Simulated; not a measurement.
# AuTi, LDA: a self-consistent calculation at fixed positions

Program: an electronic-structure code (development build), plane waves with its own PAW datasets. The cell is a known structure type with other elements put in, then strained and with its atoms displaced. It was generated, and needn't be a real material.

## Input

Lengths are in Å, energies in eV and positions fractional. Keys for the starting density, mixing and convergence are left out.

```yaml
crystal:
  lattice:
    - [3.183195, -0.02696, -0.061184]
    - [-0.02696, 3.214784, 0.016251]
    - [-0.061184, 0.016251, 3.230227]
  atoms:
    - { symbol: Au, position: [0.99169, 0.998835, 0.991323] }
    - { symbol: Ti, position: [0.513379, 0.497758, 0.510538] }
kpoints:
  mp_grid: { grid: [6, 6, 6], shift: [0.5, 0.0, 0.0] }
magnetization:
  spin_polarized: false
scf:
  occupations: { method: methfessel_paxton, width: 0.0215 }
  lower_state_search: "off"
hamiltonian:
  pseudopotentials: { kind: paw }
  xc: lda
basis:
  ecutwfc: 420
```

## Result

- Free energy: -15315.9424 eV per cell, -7657.9712 eV per atom (its zero depends on the PAW datasets)
- Energy extrapolated to zero smearing: -15315.9424 eV per cell
- Valence electrons: 31
- k-points at the start of the run: 108
- Spin: not polarised

Electrons near each atom are the smooth valence density's integral over a sphere (radii in Å: Au 1.40, Ti 1.40). The spheres may overlap, only waves up to 11 Å⁻¹ are summed, and the values aren't ionic charges.

| Atom | Electrons |
|---|---|
| Au 1 | 18.06 |
| Ti 2 | 10.92 |

Long-wave Fourier components of the smooth valence density, as its integral over the cell times exp(-iG·r), in electrons:

| h k l | d, Å | Re | Im |
|---|---|---|---|
| 0 0 1 | 3.228 | 4.74 | 1.20 |
| 0 1 0 | 3.214 | 4.72 | -0.02 |
| 1 0 0 | 3.181 | 4.71 | 1.30 |
| 1 0 -1 | 2.310 | 14.4 | -0.12 |
| 0 1 1 | 2.289 | 14.2 | 0.24 |
| 1 -1 0 | 2.280 | 14.1 | -0.16 |
| 0 1 -1 | 2.267 | 14.0 | 0.04 |
| 1 1 0 | 2.243 | 13.8 | 0.12 |
| 1 0 1 | 2.224 | 13.6 | 0.07 |
| 1 -1 -1 | 1.893 | 1.84 | 0.08 |
| 1 1 -1 | 1.859 | 1.73 | 0.05 |
| 1 -1 1 | 1.833 | 1.66 | 1.29 |
| 1 1 1 | 1.825 | 1.61 | 1.24 |
| 0 0 2 | 1.614 | 7.96 | 0.04 |

This state isn't known to be the ground state.
